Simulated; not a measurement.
# O4CdPd, r2SCAN +U with spin-orbit coupling: a self-consistent calculation at fixed positions

Program: an electronic-structure code (development build), plane waves with its own PAW datasets. The cell is a known structure type with other elements put in, at an estimated volume. It was generated, and needn't be a real material.

## Input

Lengths are in Å, energies in eV and positions fractional. Keys for the starting density, mixing and convergence are left out.

```yaml
crystal:
  lattice:
    - [0.0, -1.944359, 3.144559]
    - [1.146158, -1.570629, -3.144559]
    - [5.962877, 0.0, 0.0]
  atoms:
    - { symbol: O, position: [0.65, 0.3, 0.05] }
    - { symbol: O, position: [0.35, 0.7, 0.95] }
    - { symbol: Cd, position: [0.5, 0.0, 0.5] }
    - { symbol: Pd, position: [0.0, 0.0, 0.0], spin: 1, spin_axis: [1.0, 0.0, 0.0] }
    - { symbol: O, position: [0.887, 0.774, 0.339] }
    - { symbol: O, position: [0.113, 0.226, 0.661] }
kpoints:
  mp_grid: { grid: [6, 6, 3], shift: [0.0, 0.5, 0.0] }
magnetization:
  noncollinear: true
  spin_orbit: true
scf:
  occupations: { method: gaussian, width: 0.1166 }
hamiltonian:
  pseudopotentials: { kind: paw_fr }
  xc: r2scan
  hubbard:
    projectors: all-electron-ortho-atomic
    sites: [{ species: Pd, l: d, u_eff: 3.25 }]
basis:
  ecutwfc: 500
```

## Result

- Free energy: -17501.6920 eV per cell, -2916.9487 eV per atom (its zero depends on the PAW datasets)
- Energy extrapolated to zero smearing: -17501.6829 eV per cell
- Valence electrons: 62
- k-points at the start of the run: 33
- Spin: spinor wavefunctions
- Total spin moment of the cell: about (0.9, 0.0, 0.0) μB

Electrons near each atom are the smooth valence density's integral over a sphere (radii in Å: O 0.95, Cd 1.40, Pd 1.40). The spheres may overlap, only waves up to 11 Å⁻¹ are summed, and the values aren't ionic charges. The spin moments are the program's own, under a smooth weight round each atom that overlaps its neighbours', so an atom can show some of a neighbour's spin and they needn't add up to the total.

| Atom | Electrons | Spin moment (x, y, z), μB |
|---|---|---|
| O 1 | 5.48 | 0.01, 0.00, 0.00 |
| O 2 | 5.48 | 0.01, 0.00, 0.00 |
| Cd 3 | 18.66 | 0.08, 0.00, 0.00 |
| Pd 4 | 17.86 | 0.09, 0.00, 0.00 |
| O 5 | 5.63 | 0.36, 0.00, 0.00 |
| O 6 | 5.63 | 0.36, 0.00, 0.00 |

Eigenvalues of the Hubbard occupation matrices (spin and orbital together):

- Pd 4 4d: 0.56 0.59 0.76 0.76 0.79 0.80 0.95 0.96 0.99 0.99

Long-wave Fourier components of the smooth valence density, as its integral over the cell times exp(-iG·r), in electrons:

| h k l | d, Å | Re | Im |
|---|---|---|---|
| 0 0 1 | 5.568 | 2.51 | 0.00 |
| 0 1 1 | 3.145 | -0.41 | 0.00 |
| 1 0 0 | 3.145 | -0.40 | 0.00 |
| 1 -1 0 | 3.145 | -0.40 | 0.00 |
| 0 1 0 | 2.990 | 23.4 | 0.00 |
| 1 0 1 | 2.990 | 23.4 | 0.00 |
| 1 -1 -1 | 2.990 | 23.4 | 0.00 |
| 0 0 2 | 2.784 | 26.4 | 0.00 |
| 0 1 2 | 2.541 | 8.07 | 0.00 |
| 1 0 -1 | 2.541 | 8.07 | 0.00 |
| 1 -1 1 | 2.541 | 8.07 | 0.00 |
| 0 1 -1 | 2.312 | -8.56 | 0.00 |
| 1 0 2 | 2.312 | -8.57 | 0.00 |
| 1 -1 -2 | 2.312 | -8.57 | 0.00 |

This state isn't known to be the ground state.
